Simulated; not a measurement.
# Hg2Yb2, r2SCAN: a self-consistent calculation at fixed positions

Program: an electronic-structure code (development build), plane waves with its own PAW datasets. The cell is strained, with displaced atoms. It was generated, and needn't be a real material.

## Input

Lengths are in Å, energies in eV and positions fractional. Keys for the starting density, mixing and convergence are left out.

```yaml
crystal:
  lattice:
    - [3.57149, -0.031168, -3.667703]
    - [-0.02344, 3.535793, 0.007728]
    - [3.697967, -0.015711, 3.794179]
  atoms:
    - { symbol: Hg, position: [0.005066, 0.969163, 0.010551], spin: 0.0 }
    - { symbol: Hg, position: [0.515634, 0.109498, 0.464869], spin: 0.0 }
    - { symbol: Yb, position: [0.086095, 0.443448, 0.476053], spin: 1.0 }
    - { symbol: Yb, position: [0.403895, 0.52735, 0.04932], spin: 1.0 }
kpoints:
  mp_grid: { grid: [4, 5, 4], shift: [0.5, 0.5, 0.0] }
magnetization:
  spin_polarized: true
scf:
  occupations: { method: cold, width: 0.2659 }
hamiltonian:
  pseudopotentials: { kind: paw }
  xc: r2scan
basis:
  ecutwfc: 500
```

## Result

- Free energy: -55267.0950 eV per cell, -13816.7737 eV per atom (its zero depends on the PAW datasets)
- Energy extrapolated to zero smearing: -55267.1836 eV per cell
- Valence electrons: 88
- k-points at the start of the run: 40
- Spin: collinear
- Total spin moment of the cell: about 0.3 μB

Electrons near each atom are the smooth valence density's integral over a sphere (radii in Å: Hg 1.40, Yb 1.40). The spheres may overlap, only waves up to 11 Å⁻¹ are summed, and the values aren't ionic charges. The spin moments are the program's own, from other spheres that don't overlap.

| Atom | Electrons | Spin moment, μB |
|---|---|---|
| Hg 1 | 18.81 | 0.00 |
| Hg 2 | 18.85 | 0.00 |
| Yb 3 | 22.25 | 0.06 |
| Yb 4 | 22.29 | 0.25 |

Long-wave Fourier components of the smooth valence density, as the integral over the cell of the density times exp(-iG·r), in electrons:

| h k l | d, Å | Re | Im |
|---|---|---|---|
| 0 0 1 | 5.296 | -0.38 | -14.3 |
| 1 0 0 | 5.117 | 0.78 | -21.2 |
| 1 0 -1 | 3.729 | 3.18 | -6.92 |
| 1 0 1 | 3.633 | -5.59 | 2.01 |
| 0 1 0 | 3.535 | -9.70 | -9.46 |
| 0 1 -1 | 2.949 | 4.21 | 14.0 |
| 0 1 1 | 2.932 | 1.05 | 22.5 |
| 1 -1 0 | 2.926 | 3.23 | 14.3 |
| 1 1 0 | 2.892 | 2.19 | 20.2 |
| 0 0 2 | 2.648 | 47.7 | -1.03 |
| 1 -1 -1 | 2.572 | 34.9 | 2.46 |
| 1 1 -1 | 2.560 | 41.0 | -1.51 |
| 2 0 0 | 2.559 | 33.3 | -2.01 |
| 1 -1 1 | 2.551 | 41.6 | 1.26 |

A later search on this cell and these settings reached a state 9.3 meV per atom lower, so the state above isn't the ground state.
